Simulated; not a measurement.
# CdOs3N, a composed functional: a self-consistent calculation at fixed positions

Program: an electronic-structure code (development build), plane waves with its own PAW datasets. The cell is a known structure type with other elements put in, at an estimated volume. It was generated, and needn't be a real material.

## Input

Lengths are in Å, energies in eV and positions fractional. Keys for the starting density, mixing and convergence are left out.

```yaml
crystal:
  lattice:
    - [4.05574121, 0.0, 0.0]
    - [0.0, 4.05574121, 0.0]
    - [0.0, 0.0, 4.05574121]
  atoms:
    - { symbol: Cd, position: [0.0, 0.0, 0.0] }
    - { symbol: Os, position: [0.0, 0.5, 0.5] }
    - { symbol: Os, position: [0.5, 0.0, 0.5] }
    - { symbol: Os, position: [0.5, 0.5, 0.0] }
    - { symbol: "N", position: [0.5, 0.5, 0.5] }
kpoints:
  mp_grid: { grid: [5, 5, 5], shift: [0.5, 0.5, 0.5] }
magnetization:
  spin_polarized: false
scf:
  occupations: { method: fermi_dirac }
  lower_state_search: "off"
hamiltonian:
  pseudopotentials: { kind: paw }
  xc: { exchange: rpbe, correlation: lda }
basis:
  ecutwfc: 420
```

## Result

- Free energy: -43162.3740 eV per cell, -8632.4748 eV per atom (its zero depends on the PAW datasets)
- Energy extrapolated to zero smearing: -43162.2999 eV per cell
- Valence electrons: 73
- k-points at the start of the run: 10
- Spin: not polarised

Electrons near each atom are the smooth valence density's integral over a sphere (radii in Å: Cd 1.40, Os 1.40, N 1.02). The spheres may overlap, only waves up to 11 Å⁻¹ are summed, and the values aren't ionic charges.

| Atom | Electrons |
|---|---|
| Cd 1 | 19.10 |
| Os 2 | 15.19 |
| Os 3 | 15.19 |
| Os 4 | 15.19 |
| N 5 | 5.44 |

Long-wave Fourier components of the smooth valence density, as its integral over the cell times exp(-iG·r), in electrons:

| h k l | d, Å | Re | Im |
|---|---|---|---|
| 0 0 1 | 4.056 | 0.45 | 0.00 |
| 0 1 0 | 4.056 | 0.45 | 0.00 |
| 1 0 0 | 4.056 | 0.45 | 0.00 |
| 0 1 1 | 2.868 | 7.44 | 0.00 |
| 0 1 -1 | 2.868 | 7.44 | 0.00 |
| 1 0 1 | 2.868 | 7.44 | 0.00 |
| 1 0 -1 | 2.868 | 7.44 | 0.00 |
| 1 1 0 | 2.868 | 7.44 | 0.00 |
| 1 -1 0 | 2.868 | 7.44 | 0.00 |
| 1 1 1 | 2.342 | 28.5 | 0.00 |
| 1 1 -1 | 2.342 | 28.5 | 0.00 |
| 1 -1 1 | 2.342 | 28.5 | 0.00 |
| 1 -1 -1 | 2.342 | 28.5 | 0.00 |
| 0 0 2 | 2.028 | 27.4 | 0.00 |

This state isn't known to be the ground state.
